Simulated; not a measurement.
# Cd3ZnGa8Te16, r2SCAN: a self-consistent calculation at fixed positions

Program: an electronic-structure code (development build), plane waves with its own PAW datasets. The cell is a crystal's, with a point defect. It was generated, and needn't be a real material.

## Input

Lengths are in Å, energies in eV and positions fractional. Keys for the starting density, mixing and convergence are left out.

```yaml
crystal:
  lattice:
    - [3.268639, 9.283174, 5.608507]
    - [9.183241, -3.102802, 5.942773]
    - [2.978865, 3.269253, -5.72965]
  atoms:
    - { symbol: Cd, position: [0.986156, 0.992514, 0.022581] }
    - { symbol: Cd, position: [0.014111, 0.493874, 0.48712] }
    - { symbol: Zn, position: [0.501585, 0.226469, 0.753947] }
    - { symbol: Cd, position: [0.500121, 0.740954, 0.243125] }
    - { symbol: Ga, position: [0.388664, 0.434047, 0.328582] }
    - { symbol: Ga, position: [0.343307, 0.954838, 0.829126] }
    - { symbol: Ga, position: [0.887688, 0.176694, 0.553865] }
    - { symbol: Ga, position: [0.865071, 0.703745, 0.037891] }
    - { symbol: Ga, position: [0.234243, 0.129281, 0.392417] }
    - { symbol: Ga, position: [0.237277, 0.632887, 0.90001] }
    - { symbol: Ga, position: [0.736062, 0.376831, 0.121575] }
    - { symbol: Ga, position: [0.729435, 0.891715, 0.630213] }
    - { symbol: Te, position: [0.207783, 0.127827, 0.059492] }
    - { symbol: Te, position: [0.183113, 0.597296, 0.532115] }
    - { symbol: Te, position: [0.675835, 0.367262, 0.786286] }
    - { symbol: Te, position: [0.707522, 0.857625, 0.328676] }
    - { symbol: Te, position: [0.301537, 0.425262, 0.969463] }
    - { symbol: Te, position: [0.296545, 0.932108, 0.472344] }
    - { symbol: Te, position: [0.793363, 0.164189, 0.250982] }
    - { symbol: Te, position: [0.77822, 0.674963, 0.727697] }
    - { symbol: Te, position: [0.455788, 0.195275, 0.367329] }
    - { symbol: Te, position: [0.421455, 0.706004, 0.885039] }
    - { symbol: Te, position: [0.959785, 0.448937, 0.127722] }
    - { symbol: Te, position: [0.961423, 0.960079, 0.599746] }
    - { symbol: Te, position: [0.048378, 0.276566, 0.625451] }
    - { symbol: Te, position: [0.067467, 0.758002, 0.097692] }
    - { symbol: Te, position: [0.550071, 0.992451, 0.872797] }
    - { symbol: Te, position: [0.573197, 0.53112, 0.313935] }
kpoints:
  mp_grid: { grid: [2, 2, 3], shift: [0.0, 0.0, 0.5] }
magnetization:
  spin_polarized: false
scf:
  occupations: { method: fermi_dirac, width: 0.0886 }
  lower_state_search: "off"
hamiltonian:
  pseudopotentials: { kind: paw }
  xc: r2scan
basis:
  ecutwfc: 500
```

## Result

- Free energy: -170374.4431 eV per cell, -6084.8015 eV per atom (its zero depends on the PAW datasets)
- Energy extrapolated to zero smearing: -170374.4427 eV per cell
- Valence electrons: 432
- k-points at the start of the run: 8
- Spin: not polarised

Electrons near each atom are the smooth valence density's integral over a sphere (radii in Å: Cd 1.40, Zn 1.40, Ga 1.40, Te 1.40). The spheres may overlap, only waves up to 11 Å⁻¹ are summed, and the values aren't ionic charges.

| Atom | Electrons |
|---|---|
| Cd 1 | 18.68 |
| Cd 2 | 18.85 |
| Zn 3 | 10.94 |
| Cd 4 | 18.82 |
| Ga 5 | 11.91 |
| Ga 6 | 12.18 |
| Ga 7 | 12.24 |
| Ga 8 | 11.99 |
| Ga 9 | 12.33 |
| Ga 10 | 12.58 |
| Ga 11 | 12.21 |
| Ga 12 | 12.49 |
| Te 13 | 14.29 |
| Te 14 | 14.22 |
| Te 15 | 14.11 |
| Te 16 | 14.40 |
| Te 17 | 14.17 |
| Te 18 | 14.26 |
| Te 19 | 14.21 |
| Te 20 | 14.18 |
| Te 21 | 14.07 |
| Te 22 | 14.18 |
| Te 23 | 14.08 |
| Te 24 | 14.13 |
| Te 25 | 14.28 |
| Te 26 | 14.39 |
| Te 27 | 14.25 |
| Te 28 | 14.42 |

Long-wave Fourier components of the smooth valence density, as its integral over the cell times exp(-iG·r), in electrons:

| h k l | d, Å | Re | Im |
|---|---|---|---|
| 1 0 0 | 10.770 | 7.05 | -3.88 |
| 0 1 0 | 10.632 | 2.41 | 7.89 |
| 1 1 0 | 9.015 | -2.36 | -5.81 |
| 0 0 1 | 6.992 | 1.20 | -15.0 |
| 1 -1 0 | 6.647 | 2.78 | 10.8 |
| 0 1 -1 | 6.619 | -0.51 | 7.17 |
| 1 0 1 | 6.351 | -6.13 | -0.32 |
| 1 1 -1 | 5.720 | 36.4 | 8.61 |
| 1 -1 1 | 5.561 | 4.27 | -43.8 |
| 2 1 0 | 5.505 | -2.08 | 13.9 |
| 1 0 -1 | 5.476 | -10.4 | -10.7 |
| 1 2 0 | 5.449 | -8.56 | -34.5 |
| 2 0 0 | 5.385 | 10.9 | 22.3 |
| 1 1 1 | 5.349 | 10.6 | -6.09 |

This state isn't known to be the ground state.
